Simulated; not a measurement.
# Br2Se2, revPBE: a self-consistent calculation at fixed positions

Program: an electronic-structure code (development build), plane waves with its own PAW datasets. The cell is a known structure type with other elements put in, at an estimated volume. It was generated, and needn't be a real material.

## Input

Lengths are in Å, energies in eV and positions fractional. Keys for the starting density, mixing and convergence are left out.

```yaml
crystal:
  lattice:
    - [4.205122, 0.0, 0.0]
    - [-2.102561, 3.641744, 0.0]
    - [0.0, 0.0, 6.876692]
  atoms:
    - { symbol: Br, position: [0.0, 0.0, 0.0] }
    - { symbol: Br, position: [0.0, 0.0, 0.5] }
    - { symbol: Se, position: [0.33333, 0.66667, 0.25] }
    - { symbol: Se, position: [0.66666, 0.33333, 0.75] }
kpoints:
  mp_grid: { grid: [5, 5, 3], shift: [0.0, 0.0, 0.5] }
magnetization:
  spin_polarized: false
scf:
  occupations: { method: fermi_dirac }
  lower_state_search: "off"
hamiltonian:
  pseudopotentials: { kind: paw }
  xc: revpbe
basis:
  ecutwfc: 420
```

## Result

- Free energy: -16519.3906 eV per cell, -4129.8476 eV per atom (its zero depends on the PAW datasets)
- Energy extrapolated to zero smearing: -16519.3280 eV per cell
- Valence electrons: 46
- k-points at the start of the run: 10
- Spin: not polarised

Electrons near each atom are the smooth valence density's integral over a sphere (radii in Å: Br 1.40, Se 1.40). The spheres may overlap, only waves up to 11 Å⁻¹ are summed, and the values aren't ionic charges.

| Atom | Electrons |
|---|---|
| Br 1 | 5.87 |
| Br 2 | 5.87 |
| Se 3 | 14.63 |
| Se 4 | 14.63 |

Long-wave Fourier components of the smooth valence density, as its integral over the cell times exp(-iG·r), in electrons:

| h k l | d, Å | Re | Im |
|---|---|---|---|
| 0 1 0 | 3.642 | -4.54 | 0.00 |
| 1 0 0 | 3.642 | -4.54 | 0.00 |
| 1 -1 0 | 3.642 | -4.54 | 0.00 |
| 0 0 2 | 3.438 | -16.5 | 0.00 |
| 0 1 1 | 3.218 | 19.5 | 0.00 |
| 0 1 -1 | 3.218 | -19.5 | 0.00 |
| 1 0 1 | 3.218 | -19.5 | 0.00 |
| 1 0 -1 | 3.218 | 19.5 | 0.00 |
| 1 -1 1 | 3.218 | 19.5 | 0.00 |
| 1 -1 -1 | 3.218 | -19.5 | 0.00 |
| 0 1 2 | 2.500 | 13.1 | 0.00 |
| 0 1 -2 | 2.500 | 13.1 | 0.00 |
| 1 0 2 | 2.500 | 13.1 | 0.00 |
| 1 0 -2 | 2.500 | 13.1 | 0.00 |

This state isn't known to be the ground state.
